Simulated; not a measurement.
# Yb2Cr2O8, PBE: a self-consistent calculation at fixed positions

Program: an electronic-structure code (development build), plane waves with its own PAW datasets. The cell is strained, with displaced atoms. It was generated, and needn't be a real material.

## Input

Lengths are in Å, energies in eV and positions fractional. Keys for the starting density, mixing and convergence are left out.

```yaml
crystal:
  lattice:
    - [-3.457034, 3.48658, 3.100256]
    - [3.478128, -3.454424, 3.087695]
    - [3.455683, 3.453073, -3.063744]
  atoms:
    - { symbol: Yb, position: [0.950342, 0.957893, 0.997196] }
    - { symbol: Yb, position: [0.743531, 0.240367, 0.55024] }
    - { symbol: Cr, position: [0.479052, 0.493115, 0.981245] }
    - { symbol: Cr, position: [0.267572, 0.769457, 0.490038] }
    - { symbol: O, position: [0.500618, 0.32918, 0.224249] }
    - { symbol: O, position: [0.087663, 0.435154, 0.355416] }
    - { symbol: O, position: [0.149557, 0.371142, 0.822253] }
    - { symbol: O, position: [0.13528, 0.808703, 0.71007] }
    - { symbol: O, position: [0.190356, 0.908486, 0.283113] }
    - { symbol: O, position: [0.670605, 0.491597, 0.768152] }
    - { symbol: O, position: [0.625985, 0.941032, 0.704005] }
    - { symbol: O, position: [0.655955, 0.870841, 0.196899] }
kpoints:
  mp_grid: { grid: [4, 4, 4], shift: [0.5, 0.0, 0.5] }
magnetization:
  spin_polarized: false
scf:
  occupations: { method: fermi_dirac }
  lower_state_search: "off"
hamiltonian:
  pseudopotentials: { kind: paw }
  xc: pbe
basis:
  ecutwfc: 420
```

## Result

- Free energy: -38890.5694 eV per cell, -3240.8808 eV per atom (its zero depends on the PAW datasets)
- Energy extrapolated to zero smearing: -38890.4240 eV per cell
- Valence electrons: 124
- k-points at the start of the run: 32
- Spin: not polarised

Electrons near each atom are the smooth valence density's integral over a sphere (radii in Å: Yb 1.40, Cr 1.40, O 0.95). The spheres may overlap, only waves up to 11 Å⁻¹ are summed, and the values aren't ionic charges.

| Atom | Electrons |
|---|---|
| Yb 1 | 22.41 |
| Yb 2 | 22.64 |
| Cr 3 | 15.33 |
| Cr 4 | 16.91 |
| O 5 | 5.55 |
| O 6 | 5.82 |
| O 7 | 5.85 |
| O 8 | 5.68 |
| O 9 | 5.79 |
| O 10 | 5.79 |
| O 11 | 5.83 |
| O 12 | 5.67 |

Long-wave Fourier components of the smooth valence density, as its integral over the cell times exp(-iG·r), in electrons:

| h k l | d, Å | Re | Im |
|---|---|---|---|
| 1 -1 0 | 4.906 | -1.83 | 2.39 |
| 0 0 1 | 4.904 | -0.76 | 7.89 |
| 1 0 0 | 4.643 | 3.99 | 10.1 |
| 0 1 0 | 4.632 | 9.05 | -1.05 |
| 1 0 -1 | 4.601 | 16.2 | -1.81 |
| 0 1 -1 | 4.595 | 0.12 | 14.2 |
| 1 -1 1 | 3.470 | 57.1 | -2.45 |
| 1 -1 -1 | 3.467 | 60.2 | 7.04 |
| 1 1 -1 | 3.094 | -4.11 | 4.78 |
| 1 0 1 | 2.787 | -3.29 | 0.82 |
| 0 1 1 | 2.784 | 6.73 | 4.82 |
| 2 -1 0 | 2.781 | -2.51 | 2.64 |
| 1 -2 0 | 2.775 | -1.59 | -5.82 |
| 2 -1 -1 | 2.771 | -2.11 | 0.32 |

This state isn't known to be the ground state.
